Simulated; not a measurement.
# ThIr2, HSE06: a self-consistent calculation at fixed positions

Program: an electronic-structure code (development build), plane waves with its own PAW datasets. The cell is a known structure type with other elements put in, at an estimated volume. It was generated, and needn't be a real material.

## Input

Lengths are in Å, energies in eV and positions fractional. Keys for the starting density, mixing and convergence are left out.

```yaml
crystal:
  lattice:
    - [2.30775201, 3.99713963, 0.0]
    - [-2.30775201, 3.99713963, 0.0]
    - [0.0, 0.0, 3.20041389]
  atoms:
    - { symbol: Th, position: [0.0, 0.0, 0.0] }
    - { symbol: Ir, position: [0.3333, 0.3334, 0.5], spin: 1.0 }
    - { symbol: Ir, position: [0.6666, 0.6667, 0.5], spin: 1.0 }
kpoints:
  mp_grid: { grid: [3, 3, 3], shift: [0, 0, 0] }
magnetization:
  spin_polarized: true
scf:
  occupations: { method: fermi_dirac, width: 0.0702 }
hamiltonian:
  pseudopotentials: { kind: paw }
  xc: hse06
basis:
  ecutwfc: 420
```

## Result

The hybrid ran on the mesh above. Its free energy and density were then corrected to a 5×5×6 mesh, by adding the change that a PBE run showed between the two meshes.

- Free energy: -37111.1348 eV per cell, -12370.3783 eV per atom (its zero depends on the PAW datasets)
- Valence electrons: 46
- k-points at the start of the run: 8
- Spin: collinear, with every site's spin moment under 0.01 μB

Electrons near each atom are the smooth valence density's integral over a sphere (radii in Å: Th 1.40, Ir 1.40). The spheres may overlap, only waves up to 11 Å⁻¹ are summed, and the values aren't ionic charges.

| Atom | Electrons |
|---|---|
| Th 1 | 8.63 |
| Ir 2 | 16.09 |
| Ir 3 | 16.09 |

Long-wave Fourier components of the smooth valence density, as its integral over the cell times exp(-iG·r), in electrons:

| h k l | d, Å | Re | Im |
|---|---|---|---|
| 0 1 0 | 3.997 | -6.45 | 0.00 |
| 1 0 0 | 3.997 | -6.45 | 0.00 |
| 1 1 0 | 3.997 | -6.44 | 0.00 |
| 0 0 1 | 3.200 | -16.7 | 0.00 |
| 0 1 1 | 2.498 | 10.4 | 0.00 |
| 0 1 -1 | 2.498 | 10.4 | 0.00 |
| 1 0 1 | 2.498 | 10.4 | 0.00 |
| 1 0 -1 | 2.498 | 10.4 | 0.00 |
| 1 1 1 | 2.498 | 10.4 | 0.00 |
| 1 1 -1 | 2.498 | 10.4 | 0.00 |
| 1 -1 0 | 2.308 | 16.3 | 0.01 |
| 1 2 0 | 2.308 | 16.3 | 0.00 |
| 2 1 0 | 2.308 | 16.3 | 0.00 |
| 0 2 0 | 1.999 | -4.66 | 0.00 |

This state isn't known to be the ground state.
